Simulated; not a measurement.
# HfO6GeTe, r2SCAN: a self-consistent calculation at fixed positions

Program: an electronic-structure code (development build), plane waves with its own PAW datasets. The cell is a known structure type with other elements put in, at an estimated volume. It was generated, and needn't be a real material.

## Input

Lengths are in Å, energies in eV and positions fractional. Keys for the starting density, mixing and convergence are left out.

```yaml
crystal:
  lattice:
    - [2.473887, 4.284898, 0.0]
    - [-2.473887, 4.284898, 0.0]
    - [0.0, 0.0, 5.278182]
  atoms:
    - { symbol: Hf, position: [0.0, 0.0, 0.0] }
    - { symbol: O, position: [0.38, 0.625, 0.3111] }
    - { symbol: O, position: [0.995, 0.38, 0.3111] }
    - { symbol: O, position: [0.625, 0.995, 0.3111] }
    - { symbol: O, position: [0.995, 0.625, 0.6889] }
    - { symbol: O, position: [0.625, 0.38, 0.6889] }
    - { symbol: O, position: [0.38, 0.995, 0.6889] }
    - { symbol: Ge, position: [0.6667, 0.6666, 0.5] }
    - { symbol: Te, position: [0.3333, 0.3334, 0.5] }
kpoints:
  mp_grid: { grid: [4, 4, 4], shift: [0.0, 0.0, 0.0] }
magnetization:
  spin_polarized: false
scf:
  occupations: { method: tetrahedron }
  lower_state_search: "off"
hamiltonian:
  pseudopotentials: { kind: paw }
  xc: r2scan
basis:
  ecutwfc: 500
```

## Result

- Free energy: -30437.3334 eV per cell, -3381.9259 eV per atom (its zero depends on the PAW datasets)
- Valence electrons: 92
- k-points at the start of the run: 24
- Spin: not polarised

Electrons near each atom are the smooth valence density's integral over a sphere (radii in Å: Hf 1.40, O 0.95, Ge 1.40, Te 1.40). The spheres may overlap, only waves up to 11 Å⁻¹ are summed, and the values aren't ionic charges.

| Atom | Electrons |
|---|---|
| Hf 1 | 23.55 |
| O 2 | 5.91 |
| O 3 | 5.91 |
| O 4 | 5.91 |
| O 5 | 5.91 |
| O 6 | 5.91 |
| O 7 | 5.91 |
| Ge 8 | 15.39 |
| Te 9 | 16.07 |

Long-wave Fourier components of the smooth valence density, as its integral over the cell times exp(-iG·r), in electrons:

| h k l | d, Å | Re | Im |
|---|---|---|---|
| 0 0 1 | 5.278 | -14.8 | 0.00 |
| 1 0 0 | 4.285 | 4.72 | 0.19 |
| 1 1 0 | 4.285 | 4.72 | -0.19 |
| 0 1 0 | 4.285 | 4.71 | 0.19 |
| 1 1 1 | 3.327 | 29.9 | 0.25 |
| 1 1 -1 | 3.327 | 29.9 | 0.25 |
| 1 0 1 | 3.327 | 29.9 | -0.25 |
| 1 0 -1 | 3.327 | 29.9 | -0.25 |
| 0 1 1 | 3.327 | 29.9 | -0.25 |
| 0 1 -1 | 3.327 | 29.9 | -0.25 |
| 0 0 2 | 2.639 | 15.3 | 0.00 |
| 2 1 0 | 2.474 | 20.2 | 0.00 |
| 1 2 0 | 2.474 | 20.2 | 0.00 |
| 1 -1 0 | 2.474 | 20.2 | 0.00 |

This state isn't known to be the ground state.
